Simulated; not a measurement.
# Zn2Th4, r2SCAN: a self-consistent calculation at fixed positions

Program: an electronic-structure code (development build), plane waves with its own PAW datasets. The cell is strained, with displaced atoms. It was generated, and needn't be a real material.

## Input

Lengths are in Å, energies in eV and positions fractional. Keys for the starting density, mixing and convergence are left out.

```yaml
crystal:
  lattice:
    - [0.014816, 0.027516, 5.645853]
    - [3.671719, -3.730734, 2.814381]
    - [3.744087, 3.817917, -2.794443]
  atoms:
    - { symbol: Zn, position: [0.259047, 0.993563, 0.994581] }
    - { symbol: Zn, position: [0.760749, 0.957233, 0.001328] }
    - { symbol: Th, position: [0.629785, 0.541105, 0.837949] }
    - { symbol: Th, position: [0.155042, 0.219312, 0.471987] }
    - { symbol: Th, position: [0.387686, 0.486997, 0.229608] }
    - { symbol: Th, position: [0.817912, 0.834133, 0.492113] }
kpoints:
  mp_grid: { grid: [4, 4, 4], shift: [0.0, 0.0, 0.5] }
magnetization:
  spin_polarized: false
scf:
  occupations: { method: cold, width: 0.2656 }
  lower_state_search: "off"
hamiltonian:
  pseudopotentials: { kind: paw }
  xc: r2scan
basis:
  ecutwfc: 500
```

## Result

- Free energy: -59629.6343 eV per cell, -9938.2724 eV per atom (its zero depends on the PAW datasets)
- Energy extrapolated to zero smearing: -59629.6336 eV per cell
- Valence electrons: 72
- k-points at the start of the run: 32
- Spin: not polarised

Electrons near each atom are the smooth valence density's integral over a sphere (radii in Å: Zn 1.40, Th 1.40). The spheres may overlap, only waves up to 11 Å⁻¹ are summed, and the values aren't ionic charges.

| Atom | Electrons |
|---|---|
| Zn 1 | 11.46 |
| Zn 2 | 11.47 |
| Th 3 | 8.63 |
| Th 4 | 8.62 |
| Th 5 | 8.64 |
| Th 6 | 8.65 |

Long-wave Fourier components of the smooth valence density, as the integral over the cell of the density times exp(-iG·r), in electrons:

| h k l | d, Å | Re | Im |
|---|---|---|---|
| 0 0 1 | 5.361 | 10.3 | -2.74 |
| 0 1 0 | 5.238 | 10.5 | 3.73 |
| 1 0 0 | 4.548 | -3.25 | 1.16 |
| 1 1 -1 | 4.506 | -0.90 | -2.67 |
| 1 1 0 | 4.503 | -2.92 | -0.66 |
| 1 0 -1 | 4.481 | -0.74 | 1.09 |
| 0 1 -1 | 3.787 | 13.6 | 3.34 |
| 0 1 1 | 3.707 | 8.93 | 5.05 |
| 1 0 1 | 2.930 | -9.38 | 0.89 |
| 1 1 -2 | 2.901 | -13.8 | -0.45 |
| 1 1 1 | 2.899 | 8.87 | -2.32 |
| 1 -1 0 | 2.883 | 14.1 | 1.45 |
| 1 0 -2 | 2.877 | 8.18 | 2.14 |
| 1 2 -1 | 2.868 | 6.52 | -3.21 |

This state isn't known to be the ground state.
